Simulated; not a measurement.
# Ni2Sb2Dy2, a composed functional: a self-consistent calculation at fixed positions

Program: an electronic-structure code (development build), plane waves with its own PAW datasets. The cell is a slab in vacuum. It was generated, and needn't be a real material.

## Input

Lengths are in Å, energies in eV and positions fractional. Keys for the starting density, mixing and convergence are left out.

```yaml
crystal:
  lattice:
    - [4.514349, 0.0, 0.0]
    - [-2.213211, -3.869986, 0.0]
    - [0.0, 0.0, 15.973152]
  atoms:
    - { symbol: Ni, position: [0.606741, 0.478308, 0.122852] }
    - { symbol: Ni, position: [0.224885, 0.774137, 0.3442] }
    - { symbol: Sb, position: [0.937356, 0.146532, 0.048479] }
    - { symbol: Sb, position: [0.604395, 0.426403, 0.28734] }
    - { symbol: Dy, position: [0.242444, 0.808836, 0.167323] }
    - { symbol: Dy, position: [0.958664, 0.153725, 0.417113] }
kpoints:
  mp_grid: { grid: [5, 5, 1], shift: [0.0, 0.0, 0.0] }
magnetization:
  spin_polarized: false
scf:
  occupations: { method: fermi_dirac }
  lower_state_search: "off"
hamiltonian:
  pseudopotentials: { kind: paw }
  xc:
    exchange: { pbe: { weight: 1.0, kappa: 0.808, mu: 0.2158 } }
    correlation: pbe
basis:
  ecutwfc: 420
```

## Result

- Free energy: -45835.5428 eV per cell, -7639.2571 eV per atom (its zero depends on the PAW datasets)
- Energy extrapolated to zero smearing: -45834.6991 eV per cell
- Valence electrons: 106
- k-points at the start of the run: 13
- Spin: not polarised

Electrons near each atom are the smooth valence density's integral over a sphere (radii in Å: Ni 1.38, Sb 1.40, Dy 1.40). The spheres may overlap, only waves up to 11 Å⁻¹ are summed, and the values aren't ionic charges.

| Atom | Electrons |
|---|---|
| Ni 1 | 17.60 |
| Ni 2 | 17.62 |
| Sb 3 | 13.03 |
| Sb 4 | 13.22 |
| Dy 5 | 18.02 |
| Dy 6 | 17.91 |

Long-wave Fourier components of the smooth valence density, as its integral over the cell times exp(-iG·r), in electrons:

| h k l | d, Å | Re | Im |
|---|---|---|---|
| 0 0 1 | 15.973 | 6.25 | -72.6 |
| 0 0 2 | 7.987 | -7.16 | -2.75 |
| 0 0 3 | 5.324 | 3.70 | -32.4 |
| 0 0 4 | 3.993 | -30.9 | -4.05 |
| 1 0 0 | 3.919 | 6.92 | -5.96 |
| 1 -1 0 | 3.880 | -5.16 | -7.00 |
| 0 1 0 | 3.870 | -2.10 | 1.38 |
| 1 0 1 | 3.806 | -19.5 | 10.6 |
| 1 0 -1 | 3.806 | -1.23 | 3.13 |
| 1 -1 1 | 3.771 | -9.71 | 0.39 |
| 1 -1 -1 | 3.771 | 21.8 | -16.5 |
| 0 1 1 | 3.761 | 1.42 | 7.41 |
| 0 1 -1 | 3.761 | -17.8 | -6.56 |
| 1 0 2 | 3.518 | 26.6 | 28.1 |

This state isn't known to be the ground state.
